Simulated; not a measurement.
# Be3Te3, PBE: a self-consistent calculation at fixed positions

Program: an electronic-structure code (development build), plane waves with its own PAW datasets. The cell is a slab in vacuum. It was generated, and needn't be a real material.

## Input

Lengths are in Å, energies in eV and positions fractional. Keys for the starting density, mixing and convergence are left out.

```yaml
crystal:
  lattice:
    - [3.856458, 0.0, 0.0]
    - [1.873907, -3.251361, 0.0]
    - [0.0, 0.0, 26.82020806]
  atoms:
    - { symbol: Be, position: [0.307022, 0.312564, 0.4250802] }
    - { symbol: Be, position: [0.692601, 0.57231, 0.54520251] }
    - { symbol: Be, position: [0.102765, 0.897288, 0.65941708] }
    - { symbol: Te, position: [0.274872, 0.29199, 0.34058292] }
    - { symbol: Te, position: [0.651433, 0.599189, 0.46010372] }
    - { symbol: Te, position: [0.033638, 0.903415, 0.57272417] }
kpoints:
  mp_grid: { grid: [5, 6, 1], shift: [0.0, 0.5, 0.0] }
magnetization:
  spin_polarized: false
scf:
  occupations: { method: fermi_dirac }
hamiltonian:
  pseudopotentials: { kind: paw }
  xc: pbe
basis:
  ecutwfc: 420
efield:
  axis: 3
  dipole_correction: true
```

## Result

- Free energy: -21215.7500 eV per cell, -3535.9583 eV per atom (its zero depends on the PAW datasets)
- Energy extrapolated to zero smearing: -21215.7107 eV per cell
- Valence electrons: 54
- k-points at the start of the run: 15
- Spin: not polarised

Electrons near each atom are the smooth valence density's integral over a sphere (radii in Å: Be 1.31, Te 1.40). The spheres may overlap, only waves up to 11 Å⁻¹ are summed, and the values aren't ionic charges.

| Atom | Electrons |
|---|---|
| Be 1 | 2.21 |
| Be 2 | 2.36 |
| Be 3 | 1.25 |
| Te 4 | 13.96 |
| Te 5 | 14.36 |
| Te 6 | 14.40 |

Long-wave Fourier components of the smooth valence density, as its integral over the cell times exp(-iG·r), in electrons:

| h k l | d, Å | Re | Im |
|---|---|---|---|
| 0 0 1 | 26.820 | -42.9 | -9.00 |
| 0 0 2 | 13.410 | 18.4 | 8.11 |
| 0 0 3 | 8.940 | 1.15 | 2.16 |
| 0 0 4 | 6.705 | -5.86 | -11.3 |
| 0 0 5 | 5.364 | 1.08 | 9.26 |
| 0 0 6 | 4.470 | 0.94 | 3.65 |
| 0 0 7 | 3.832 | 5.69 | -17.7 |
| 0 0 8 | 3.353 | -16.0 | 22.9 |
| 1 0 0 | 3.341 | 2.39 | -4.16 |
| 1 0 1 | 3.316 | -7.79 | 6.98 |
| 1 0 -1 | 3.316 | 3.56 | -8.23 |
| 1 1 0 | 3.293 | 0.03 | -2.40 |
| 1 1 1 | 3.268 | -3.47 | 16.9 |
| 1 1 -1 | 3.268 | -2.81 | -8.12 |

This state isn't known to be the ground state.
